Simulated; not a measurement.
# Ba3P3Na3, PBE: a self-consistent calculation at fixed positions

Program: an electronic-structure code (development build), plane waves with its own PAW datasets. The cell matches entry 8104015 of the Crystallography Open Database, at 1.039 times its volume per atom.

## Input

Lengths are in Å, energies in eV and positions fractional. Keys for the starting density, mixing and convergence are left out.

```yaml
crystal:
  lattice:
    - [4.02063, 6.963934, 0.0]
    - [-4.02063, 6.963934, 0.0]
    - [0.0, 0.0, 4.735634]
  atoms:
    - { symbol: Ba, position: [0.58525, 0.41475, 0.5] }
    - { symbol: Ba, position: [0.41475, 0.0, 0.5] }
    - { symbol: Ba, position: [0.0, 0.58525, 0.5] }
    - { symbol: P, position: [0.33333, 0.33334, 0.0] }
    - { symbol: P, position: [0.66667, 0.66666, 0.0] }
    - { symbol: Na, position: [0.238, 0.762, 0.0] }
    - { symbol: Na, position: [0.762, 0.0, 0.0] }
    - { symbol: Na, position: [0.0, 0.238, 0.0] }
    - { symbol: P, position: [0.0, 0.0, 0.5] }
kpoints:
  mp_grid: { grid: [3, 3, 4], shift: [0.0, 0.0, 0.0] }
magnetization:
  spin_polarized: false
scf:
  occupations: { method: fermi_dirac }
  lower_state_search: "off"
hamiltonian:
  pseudopotentials: { kind: paw }
  xc: pbe
basis:
  ecutwfc: 420
```

## Result

- Free energy: -24582.1721 eV per cell, -2731.3525 eV per atom (its zero depends on the PAW datasets)
- Energy extrapolated to zero smearing: -24582.1714 eV per cell
- Valence electrons: 72
- k-points at the start of the run: 9
- Spin: not polarised

Electrons near each atom are the smooth valence density's integral over a sphere (radii in Å: Ba 1.40, P 1.39, Na 1.40). The spheres may overlap, only waves up to 11 Å⁻¹ are summed, and the values aren't ionic charges.

| Atom | Electrons |
|---|---|
| Ba 1 | 7.36 |
| Ba 2 | 7.36 |
| Ba 3 | 7.36 |
| P 4 | 4.32 |
| P 5 | 4.32 |
| Na 6 | 8.30 |
| Na 7 | 8.30 |
| Na 8 | 8.30 |
| P 9 | 4.30 |

Long-wave Fourier components of the smooth valence density, as its integral over the cell times exp(-iG·r), in electrons:

| h k l | d, Å | Re | Im |
|---|---|---|---|
| 0 1 0 | 6.964 | 3.85 | 0.00 |
| 1 0 0 | 6.964 | 3.85 | 0.00 |
| 1 1 0 | 6.964 | 3.85 | 0.00 |
| 0 0 1 | 4.736 | 8.36 | 0.00 |
| 1 2 0 | 4.021 | -3.38 | 3.65 |
| 1 -1 0 | 4.021 | -3.38 | 3.65 |
| 2 1 0 | 4.021 | -3.38 | -3.65 |
| 0 1 1 | 3.916 | 6.13 | 0.00 |
| 0 1 -1 | 3.916 | 6.13 | 0.00 |
| 1 0 1 | 3.916 | 6.13 | 0.00 |
| 1 0 -1 | 3.916 | 6.13 | 0.00 |
| 1 1 1 | 3.916 | 6.13 | 0.00 |
| 1 1 -1 | 3.916 | 6.13 | 0.00 |
| 0 2 0 | 3.482 | 1.68 | 0.00 |

This state isn't known to be the ground state.
